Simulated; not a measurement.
# CoI2, PBE: a self-consistent calculation at fixed positions

Program: an electronic-structure code (development build), plane waves with its own PAW datasets. The cell is a known structure type with other elements put in, then strained and with its atoms displaced. It was generated, and needn't be a real material.

## Input

Lengths are in Å, energies in eV and positions fractional. Keys for the starting density, mixing and convergence are left out.

```yaml
crystal:
  lattice:
    - [3.89389, 0.021858, -0.01622]
    - [-1.928015, 3.429659, 0.010326]
    - [-1.967882, 1.140232, 6.705914]
  atoms:
    - { symbol: Co, position: [0.983283, 0.995372, 0.004353] }
    - { symbol: I, position: [0.258287, 0.743287, 0.756564] }
    - { symbol: I, position: [0.758967, 0.252553, 0.247431] }
kpoints:
  mp_grid: { grid: [5, 5, 3], shift: [0.5, 0.5, 0.0] }
magnetization:
  spin_polarized: false
scf:
  occupations: { method: fermi_dirac }
  lower_state_search: "off"
hamiltonian:
  pseudopotentials: { kind: paw }
  xc: pbe
basis:
  ecutwfc: 420
```

## Result

- Free energy: -20151.5062 eV per cell, -6717.1687 eV per atom (its zero depends on the PAW datasets)
- Energy extrapolated to zero smearing: -20151.4256 eV per cell
- Valence electrons: 51
- k-points at the start of the run: 38
- Spin: not polarised

Electrons near each atom are the smooth valence density's integral over a sphere (radii in Å: Co 1.39, I 1.40). The spheres may overlap, only waves up to 11 Å⁻¹ are summed, and the values aren't ionic charges.

| Atom | Electrons |
|---|---|
| Co 1 | 16.19 |
| I 2 | 15.03 |
| I 3 | 15.04 |

Long-wave Fourier components of the smooth valence density, as the integral over the cell of the density times exp(-iG·r), in electrons:

| h k l | d, Å | Re | Im |
|---|---|---|---|
| 0 0 1 | 6.697 | 16.7 | -0.44 |
| 0 1 0 | 3.390 | 12.6 | 0.38 |
| 1 0 0 | 3.353 | 13.2 | 1.38 |
| 0 0 2 | 3.348 | -8.76 | -0.18 |
| 1 -1 -1 | 3.330 | 13.1 | 1.36 |
| 0 1 1 | 3.256 | -8.51 | 0.01 |
| 1 0 -1 | 3.231 | -8.51 | 2.63 |
| 1 -1 0 | 3.190 | -8.26 | 2.43 |
| 0 1 -1 | 2.837 | 31.3 | 1.18 |
| 1 -1 -2 | 2.810 | 31.0 | 0.81 |
| 1 0 1 | 2.810 | 31.0 | -0.30 |
| 0 1 2 | 2.615 | 11.1 | -0.29 |
| 1 0 -2 | 2.606 | 10.4 | 1.90 |
| 1 -1 1 | 2.573 | 10.5 | 0.65 |

This state isn't known to be the ground state. Spin polarisation was switched off, and a magnetic state may lie much lower.
